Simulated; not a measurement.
# Te4Au2I2, PBE: a self-consistent calculation at fixed positions

Program: an electronic-structure code (development build), plane waves with its own PAW datasets. The cell is a slab in vacuum. It was generated, and needn't be a real material.

## Input

Lengths are in Å, energies in eV and positions fractional. Keys for the starting density, mixing and convergence are left out.

```yaml
crystal:
  lattice:
    - [12.528605, 0.0, 0.0]
    - [-0.098784, -4.105872, 0.0]
    - [0.0, 0.0, 15.51478]
  atoms:
    - { symbol: Te, position: [0.069971, 0.504855, 0.297489] }
    - { symbol: Te, position: [0.383672, 0.448395, 0.272688] }
    - { symbol: Te, position: [0.902585, 0.446062, 0.186297] }
    - { symbol: Te, position: [0.560898, 0.418251, 0.165889] }
    - { symbol: Au, position: [0.994534, 0.972075, 0.077989] }
    - { symbol: Au, position: [0.494538, 0.000558, 0.067785] }
    - { symbol: I, position: [0.239613, 0.01709, 0.13601] }
    - { symbol: I, position: [0.764131, 0.017483, 0.009773] }
kpoints:
  mp_grid: { grid: [2, 5, 1], shift: [0.0, 0.0, 0.0] }
magnetization:
  spin_polarized: false
scf:
  occupations: { method: fermi_dirac }
  lower_state_search: "off"
hamiltonian:
  pseudopotentials: { kind: paw }
  xc: pbe
basis:
  ecutwfc: 420
```

## Result

- Free energy: -69240.7697 eV per cell, -8655.0962 eV per atom (its zero depends on the PAW datasets)
- Energy extrapolated to zero smearing: -69240.6130 eV per cell
- Valence electrons: 136
- k-points at the start of the run: 6
- Spin: not polarised

Electrons near each atom are the smooth valence density's integral over a sphere (radii in Å: Te 1.40, Au 1.40, I 1.40). The spheres may overlap, only waves up to 11 Å⁻¹ are summed, and the values aren't ionic charges.

| Atom | Electrons |
|---|---|
| Te 1 | 13.94 |
| Te 2 | 13.92 |
| Te 3 | 13.93 |
| Te 4 | 14.08 |
| Au 5 | 17.61 |
| Au 6 | 17.78 |
| I 7 | 14.95 |
| I 8 | 14.99 |

Long-wave Fourier components of the smooth valence density, as its integral over the cell times exp(-iG·r), in electrons:

| h k l | d, Å | Re | Im |
|---|---|---|---|
| 0 0 1 | 15.515 | 68.0 | -88.2 |
| 1 0 0 | 12.525 | 3.39 | -2.21 |
| 1 0 1 | 9.746 | -17.4 | 11.8 |
| 1 0 -1 | 9.746 | 11.4 | 18.1 |
| 0 0 2 | 7.757 | -8.57 | -55.8 |
| 1 0 2 | 6.595 | 0.59 | 27.6 |
| 1 0 -2 | 6.595 | -5.80 | 17.9 |
| 2 0 0 | 6.263 | 29.2 | 9.52 |
| 2 0 1 | 5.807 | 16.2 | -20.5 |
| 2 0 -1 | 5.807 | 2.83 | 30.0 |
| 0 0 3 | 5.172 | -1.38 | -16.9 |
| 2 0 2 | 4.873 | -5.18 | -19.7 |
| 2 0 -2 | 4.873 | -11.2 | 11.6 |
| 1 0 3 | 4.780 | 8.23 | 6.81 |

This state isn't known to be the ground state.
